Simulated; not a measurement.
# Pb4Mg4As2, a composed functional: a self-consistent calculation at fixed positions

Program: an electronic-structure code (development build), plane waves with its own PAW datasets. The cell is a known structure type with other elements put in, then strained and with its atoms displaced. It was generated, and needn't be a real material.

## Input

Lengths are in Å, energies in eV and positions fractional. Keys for the starting density, mixing and convergence are left out.

```yaml
crystal:
  lattice:
    - [4.526346, 0.010528, 0.007671]
    - [0.010528, 4.73244, 0.003742]
    - [0.01858, 0.009063, 11.258818]
  atoms:
    - { symbol: Pb, position: [0.003735, 0.481496, 0.867044] }
    - { symbol: Pb, position: [0.499, 0.016128, 0.139014] }
    - { symbol: Mg, position: [0.9989, 0.016983, 0.995447] }
    - { symbol: Mg, position: [0.458897, 0.515379, 0.002528] }
    - { symbol: Mg, position: [0.989663, 0.498267, 0.622524] }
    - { symbol: Mg, position: [0.500306, 0.003974, 0.37338] }
    - { symbol: As, position: [0.00108, 0.507283, 0.251595] }
    - { symbol: As, position: [0.516848, 0.987168, 0.744823] }
    - { symbol: Pb, position: [0.004521, 0.999792, 0.489744] }
    - { symbol: Pb, position: [0.515792, 0.484501, 0.491158] }
kpoints:
  mp_grid: { grid: [4, 4, 2], shift: [0.0, 0.5, 0.0] }
magnetization:
  spin_polarized: false
scf:
  occupations: { method: fermi_dirac }
  lower_state_search: "off"
hamiltonian:
  pseudopotentials: { kind: paw }
  xc:
    exchange: { pbe: { weight: 1.0, kappa: 0.539, mu: 0.2533 } }
    correlation: lyp
basis:
  ecutwfc: 420
```

## Result

- Free energy: -65149.2198 eV per cell, -6514.9220 eV per atom (its zero depends on the PAW datasets)
- Energy extrapolated to zero smearing: -65149.1272 eV per cell
- Valence electrons: 126
- k-points at the start of the run: 16
- Spin: not polarised

Electrons near each atom are the smooth valence density's integral over a sphere (radii in Å: Pb 1.40, Mg 1.40, As 1.40). The spheres may overlap, only waves up to 11 Å⁻¹ are summed, and the values aren't ionic charges.

| Atom | Electrons |
|---|---|
| Pb 1 | 12.27 |
| Pb 2 | 12.25 |
| Mg 3 | 9.08 |
| Mg 4 | 9.09 |
| Mg 5 | 9.14 |
| Mg 6 | 9.31 |
| As 7 | 13.68 |
| As 8 | 13.65 |
| Pb 9 | 12.28 |
| Pb 10 | 12.28 |

Long-wave Fourier components of the smooth valence density, as its integral over the cell times exp(-iG·r), in electrons:

| h k l | d, Å | Re | Im |
|---|---|---|---|
| 0 0 1 | 11.259 | -4.07 | -1.98 |
| 0 0 2 | 5.629 | 10.7 | 2.50 |
| 0 1 0 | 4.732 | 0.05 | -2.13 |
| 1 0 0 | 4.526 | 0.36 | 0.13 |
| 0 1 1 | 4.365 | -0.91 | -2.55 |
| 0 1 -1 | 4.360 | -0.03 | 1.75 |
| 1 0 1 | 4.205 | -0.92 | -0.69 |
| 1 0 -1 | 4.195 | 2.24 | -6.00 |
| 0 0 3 | 3.753 | -5.54 | -1.64 |
| 0 1 2 | 3.625 | -0.53 | -4.46 |
| 0 1 -2 | 3.620 | -1.49 | 0.25 |
| 1 0 2 | 3.533 | 1.83 | 1.60 |
| 1 0 -2 | 3.522 | 0.62 | -6.24 |
| 1 1 0 | 3.279 | -21.3 | 0.70 |

This state isn't known to be the ground state.
